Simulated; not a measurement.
# Ge8Er4Ir4, PBE: a self-consistent calculation at fixed positions

Program: an electronic-structure code (development build), plane waves with its own PAW datasets. The cell is disordered. It was generated, and needn't be a real material.

## Input

Lengths are in Å, energies in eV and positions fractional. Keys for the starting density, mixing and convergence are left out.

```yaml
crystal:
  lattice:
    - [6.72217, -0.574805, -0.741366]
    - [1.217147, 6.178408, 0.786549]
    - [-0.587048, 0.386268, 7.324162]
  atoms:
    - { symbol: Ge, position: [0.793067, 0.438389, 0.83165] }
    - { symbol: Ge, position: [0.467406, 0.893521, 0.735661] }
    - { symbol: Er, position: [0.032924, 0.547355, 0.149633] }
    - { symbol: Er, position: [0.853591, 0.008735, 0.788343] }
    - { symbol: Ge, position: [0.650621, 0.743591, 0.167724] }
    - { symbol: Ge, position: [0.464237, 0.412248, 0.652671] }
    - { symbol: Ge, position: [0.16959, 0.151172, 0.624978] }
    - { symbol: Ge, position: [0.145672, 0.267172, 0.916619] }
    - { symbol: Ir, position: [0.073363, 0.684969, 0.630401] }
    - { symbol: Ir, position: [0.265852, 0.863926, 0.981754] }
    - { symbol: Ir, position: [0.521208, 0.151557, 0.959285] }
    - { symbol: Ir, position: [0.947711, 0.099399, 0.19973] }
    - { symbol: Ge, position: [0.743866, 0.928867, 0.422267] }
    - { symbol: Ge, position: [0.495203, 0.552155, 0.93704] }
    - { symbol: Er, position: [0.357071, 0.793463, 0.385263] }
    - { symbol: Er, position: [0.496829, 0.326767, 0.298346] }
kpoints:
  mp_grid: { grid: [3, 3, 3], shift: [0.5, 0.5, 0.5] }
magnetization:
  spin_polarized: false
scf:
  occupations: { method: fermi_dirac }
  lower_state_search: "off"
hamiltonian:
  pseudopotentials: { kind: paw }
  xc: pbe
basis:
  ecutwfc: 420
```

## Result

- Free energy: -130443.2014 eV per cell, -8152.7001 eV per atom (its zero depends on the PAW datasets)
- Energy extrapolated to zero smearing: -130442.1204 eV per cell
- Valence electrons: 268
- k-points at the start of the run: 14
- Spin: not polarised

Electrons near each atom are the smooth valence density's integral over a sphere (radii in Å: Ge 1.40, Er 1.40, Ir 1.40). The spheres may overlap, only waves up to 11 Å⁻¹ are summed, and the values aren't ionic charges.

| Atom | Electrons |
|---|---|
| Ge 1 | 13.21 |
| Ge 2 | 13.45 |
| Er 3 | 20.12 |
| Er 4 | 20.25 |
| Ge 5 | 13.26 |
| Ge 6 | 13.32 |
| Ge 7 | 13.01 |
| Ge 8 | 13.33 |
| Ir 9 | 15.74 |
| Ir 10 | 16.21 |
| Ir 11 | 16.25 |
| Ir 12 | 15.77 |
| Ge 13 | 13.20 |
| Ge 14 | 13.59 |
| Er 15 | 20.20 |
| Er 16 | 20.12 |

Long-wave Fourier components of the smooth valence density, as its integral over the cell times exp(-iG·r), in electrons:

| h k l | d, Å | Re | Im |
|---|---|---|---|
| 0 0 1 | 7.101 | 26.6 | 11.1 |
| 1 0 0 | 6.606 | -17.5 | -10.7 |
| 0 1 0 | 6.213 | 14.1 | 6.11 |
| 1 0 -1 | 5.442 | 2.22 | 0.94 |
| 0 1 1 | 5.163 | 2.23 | -3.29 |
| 1 1 0 | 4.847 | 15.1 | 6.36 |
| 1 0 1 | 4.396 | 9.28 | 11.4 |
| 0 1 -1 | 4.305 | -21.4 | -25.7 |
| 1 -1 0 | 4.261 | 0.77 | 9.38 |
| 1 -1 -1 | 4.163 | -12.7 | -9.87 |
| 1 1 -1 | 4.028 | -14.4 | -20.4 |
| 1 1 1 | 3.979 | -1.11 | -12.2 |
| 0 0 2 | 3.550 | -25.2 | 9.93 |
| 1 0 -2 | 3.445 | 1.02 | 10.4 |

This state isn't known to be the ground state.
